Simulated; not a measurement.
# H4Zn2Fe2, PBE: a self-consistent calculation at fixed positions

Program: an electronic-structure code (development build), plane waves with its own PAW datasets. The cell is a known structure type with other elements put in, then strained and with its atoms displaced. It was generated, and needn't be a real material.

## Input

Lengths are in Å, energies in eV and positions fractional. Keys for the starting density, mixing and convergence are left out.

```yaml
crystal:
  lattice:
    - [4.763658, 0.00289, 0.000328]
    - [-0.580444, 4.645581, 0.013489]
    - [0.000198, 0.008228, 2.853015]
  atoms:
    - { symbol: H, position: [0.008975, 0.009695, 0.000635] }
    - { symbol: Zn, position: [0.272557, 0.232645, 0.502946] }
    - { symbol: Zn, position: [0.712212, 0.770052, 0.514519] }
    - { symbol: H, position: [0.512303, 0.003745, 0.01963] }
    - { symbol: H, position: [0.995975, 0.493109, 0.499508] }
    - { symbol: H, position: [0.512683, 0.50563, 0.996857] }
    - { symbol: Fe, position: [0.200006, 0.730235, 0.013891] }
    - { symbol: Fe, position: [0.788757, 0.257991, 0.991129] }
kpoints:
  mp_grid: { grid: [4, 4, 6], shift: [0.5, 0.0, 0.0] }
magnetization:
  spin_polarized: false
scf:
  occupations: { method: fermi_dirac }
  lower_state_search: "off"
hamiltonian:
  pseudopotentials: { kind: paw }
  xc: pbe
basis:
  ecutwfc: 420
```

## Result

- Free energy: -15660.0415 eV per cell, -1957.5052 eV per atom (its zero depends on the PAW datasets)
- Energy extrapolated to zero smearing: -15659.9387 eV per cell
- Valence electrons: 60
- k-points at the start of the run: 48
- Spin: not polarised

Electrons near each atom are the smooth valence density's integral over a sphere (radii in Å: H 0.66, Zn 1.40, Fe 1.40). The spheres may overlap, only waves up to 11 Å⁻¹ are summed, and the values aren't ionic charges.

| Atom | Electrons |
|---|---|
| H 1 | 0.71 |
| Zn 2 | 11.37 |
| Zn 3 | 11.38 |
| H 4 | 0.68 |
| H 5 | 0.64 |
| H 6 | 0.64 |
| Fe 7 | 15.82 |
| Fe 8 | 15.96 |

Long-wave Fourier components of the smooth valence density, as its integral over the cell times exp(-iG·r), in electrons:

| h k l | d, Å | Re | Im |
|---|---|---|---|
| 1 0 0 | 4.727 | 3.79 | 0.20 |
| 0 1 0 | 4.646 | 0.02 | -0.19 |
| 1 -1 0 | 3.539 | -7.15 | 1.05 |
| 1 1 0 | 3.126 | 4.79 | 0.81 |
| 0 0 1 | 2.853 | 7.08 | 0.48 |
| 1 0 1 | 2.443 | 5.36 | 0.17 |
| 1 0 -1 | 2.442 | 9.14 | 0.70 |
| 0 1 1 | 2.438 | -1.54 | 0.05 |
| 0 1 -1 | 2.425 | -3.29 | -0.16 |
| 2 0 0 | 2.364 | -27.8 | -2.68 |
| 0 2 0 | 2.323 | -30.7 | -1.26 |
| 1 -1 -1 | 2.225 | -29.9 | -1.78 |
| 2 -1 0 | 2.220 | -14.9 | -1.00 |
| 1 -1 1 | 2.217 | -30.7 | 0.37 |

This state isn't known to be the ground state.
